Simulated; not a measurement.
# NaCoZr2F11, PBE: a self-consistent calculation at fixed positions

Program: an electronic-structure code (development build), plane waves with its own PAW datasets. The cell is disordered. It was generated, and needn't be a real material.

## Input

Lengths are in Å, energies in eV and positions fractional. Keys for the starting density, mixing and convergence are left out.

```yaml
crystal:
  lattice:
    - [5.332451, 0.782751, -0.400824]
    - [-0.710909, 6.420664, 0.536975]
    - [-0.492439, -0.927108, 6.18223]
  atoms:
    - { symbol: Na, position: [0.370538, 0.794618, 0.03877] }
    - { symbol: Co, position: [0.70377, 0.301565, 0.966412] }
    - { symbol: Zr, position: [0.491981, 0.248179, 0.461451] }
    - { symbol: Zr, position: [0.043716, 0.916346, 0.548672] }
    - { symbol: F, position: [0.577577, 0.87539, 0.636388] }
    - { symbol: F, position: [0.1279, 0.539955, 0.352776] }
    - { symbol: F, position: [0.810993, 0.961497, 0.046578] }
    - { symbol: F, position: [0.335908, 0.586121, 0.665986] }
    - { symbol: F, position: [0.799889, 0.473988, 0.299335] }
    - { symbol: F, position: [0.31879, 0.39539, 0.07145] }
    - { symbol: F, position: [0.941191, 0.717712, 0.160688] }
    - { symbol: F, position: [0.954049, 0.299153, 0.698884] }
    - { symbol: F, position: [0.649622, 0.707679, 0.389139] }
    - { symbol: F, position: [0.150986, 0.154602, 0.100178] }
    - { symbol: F, position: [0.799714, 0.636983, 0.882043] }
kpoints:
  mp_grid: { grid: [4, 3, 3], shift: [0.5, 0.5, 0.0] }
magnetization:
  spin_polarized: false
scf:
  occupations: { method: fermi_dirac }
  lower_state_search: "off"
hamiltonian:
  pseudopotentials: { kind: paw }
  xc: pbe
basis:
  ecutwfc: 420
```

## Result

- Free energy: -23853.6641 eV per cell, -1590.2443 eV per atom (its zero depends on the PAW datasets)
- Energy extrapolated to zero smearing: -23853.3468 eV per cell
- Valence electrons: 127
- k-points at the start of the run: 18
- Spin: not polarised

Electrons near each atom are the smooth valence density's integral over a sphere (radii in Å: Na 1.40, Co 1.39, Zr 1.40, F 0.96). The spheres may overlap, only waves up to 11 Å⁻¹ are summed, and the values aren't ionic charges.

| Atom | Electrons |
|---|---|
| Na 1 | 8.16 |
| Co 2 | 15.73 |
| Zr 3 | 9.41 |
| Zr 4 | 9.40 |
| F 5 | 6.55 |
| F 6 | 6.56 |
| F 7 | 6.56 |
| F 8 | 6.58 |
| F 9 | 6.57 |
| F 10 | 6.56 |
| F 11 | 6.53 |
| F 12 | 6.55 |
| F 13 | 6.58 |
| F 14 | 6.57 |
| F 15 | 6.55 |

Long-wave Fourier components of the smooth valence density, as its integral over the cell times exp(-iG·r), in electrons:

| h k l | d, Å | Re | Im |
|---|---|---|---|
| 0 1 0 | 6.471 | -13.0 | 0.60 |
| 0 0 1 | 6.169 | 10.0 | -6.68 |
| 1 0 0 | 5.323 | 1.23 | 15.3 |
| 0 1 -1 | 4.585 | -4.35 | -15.6 |
| 1 0 -1 | 4.421 | 5.29 | 14.8 |
| 0 1 1 | 4.353 | 1.48 | -4.07 |
| 1 1 0 | 4.151 | 4.70 | 1.15 |
| 1 -1 0 | 4.071 | -0.55 | -3.61 |
| 1 1 -1 | 3.745 | 2.53 | -13.8 |
| 1 0 1 | 3.728 | -1.96 | 4.07 |
| 1 -1 -1 | 3.562 | 7.51 | 3.69 |
| 1 -1 1 | 3.255 | -15.2 | -9.39 |
| 0 2 0 | 3.235 | -17.3 | 11.7 |
| 1 1 1 | 3.206 | 14.9 | 6.47 |

This state isn't known to be the ground state.
